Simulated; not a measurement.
# Pt4Gd4, r2SCAN: a self-consistent calculation at fixed positions

Program: an electronic-structure code (development build), plane waves with its own PAW datasets. The cell matches entry 2310168 of the Crystallography Open Database, at 0.982 times its volume per atom.

## Input

Lengths are in Å, energies in eV and positions fractional. Keys for the starting density, mixing and convergence are left out.

```yaml
crystal:
  lattice:
    - [7.11977233, 0.0, 0.0]
    - [0.0, 4.43047809, 0.0]
    - [0.0, 0.0, 5.53958835]
  atoms:
    - { symbol: Pt, position: [0.04, 0.25, 0.653] }
    - { symbol: Pt, position: [0.46, 0.75, 0.153] }
    - { symbol: Pt, position: [0.54, 0.25, 0.847] }
    - { symbol: Pt, position: [0.96, 0.75, 0.347] }
    - { symbol: Gd, position: [0.185, 0.25, 0.144], spin: 7.0 }
    - { symbol: Gd, position: [0.315, 0.75, 0.644], spin: 7.0 }
    - { symbol: Gd, position: [0.685, 0.25, 0.356], spin: 7.0 }
    - { symbol: Gd, position: [0.815, 0.75, 0.856], spin: 7.0 }
kpoints:
  mp_grid: { grid: [3, 4, 3], shift: [0.5, 0.5, 0.0] }
magnetization:
  spin_polarized: true
scf:
  occupations: { method: fermi_dirac }
hamiltonian:
  pseudopotentials: { kind: paw }
  xc: r2scan
basis:
  ecutwfc: 500
```

## Result

- Free energy: -87542.3073 eV per cell, -10942.7884 eV per atom (its zero depends on the PAW datasets)
- Energy extrapolated to zero smearing: -87542.2368 eV per cell
- Valence electrons: 144
- k-points at the start of the run: 8
- Spin: collinear
- Total spin moment of the cell: about 29.4 μB

Electrons near each atom are the smooth valence density's integral over a sphere (radii in Å: Pt 1.40, Gd 1.40). The spheres may overlap, only waves up to 11 Å⁻¹ are summed, and the values aren't ionic charges. The spin moments are the program's own, from other spheres that don't overlap.

| Atom | Electrons | Spin moment, μB |
|---|---|---|
| Pt 1 | 17.16 | -0.03 |
| Pt 2 | 17.16 | -0.03 |
| Pt 3 | 17.16 | -0.03 |
| Pt 4 | 17.16 | -0.03 |
| Gd 5 | 15.77 | 7.10 |
| Gd 6 | 15.77 | 7.10 |
| Gd 7 | 15.77 | 7.10 |
| Gd 8 | 15.77 | 7.10 |

Long-wave Fourier components of the smooth valence density, as its integral over the cell times exp(-iG·r), in electrons:

| h k l | d, Å | Re | Im |
|---|---|---|---|
| 1 0 1 | 4.372 | -18.1 | 0.00 |
| 1 0 -1 | 4.372 | -18.1 | 0.00 |
| 2 0 0 | 3.560 | 11.5 | 0.00 |
| 0 1 1 | 3.460 | 3.91 | 0.00 |
| 0 1 -1 | 3.460 | -3.91 | 0.00 |
| 1 1 1 | 3.112 | -17.9 | 0.00 |
| 1 1 -1 | 3.112 | -17.9 | 0.00 |
| 1 -1 1 | 3.112 | 17.9 | 0.00 |
| 1 -1 -1 | 3.112 | 17.9 | 0.00 |
| 2 0 1 | 2.995 | -6.47 | 0.00 |
| 2 0 -1 | 2.995 | 6.47 | 0.00 |
| 2 1 0 | 2.775 | -47.8 | 0.00 |
| 2 -1 0 | 2.775 | 47.8 | 0.00 |
| 0 0 2 | 2.770 | -23.3 | 0.00 |

This state isn't known to be the ground state.
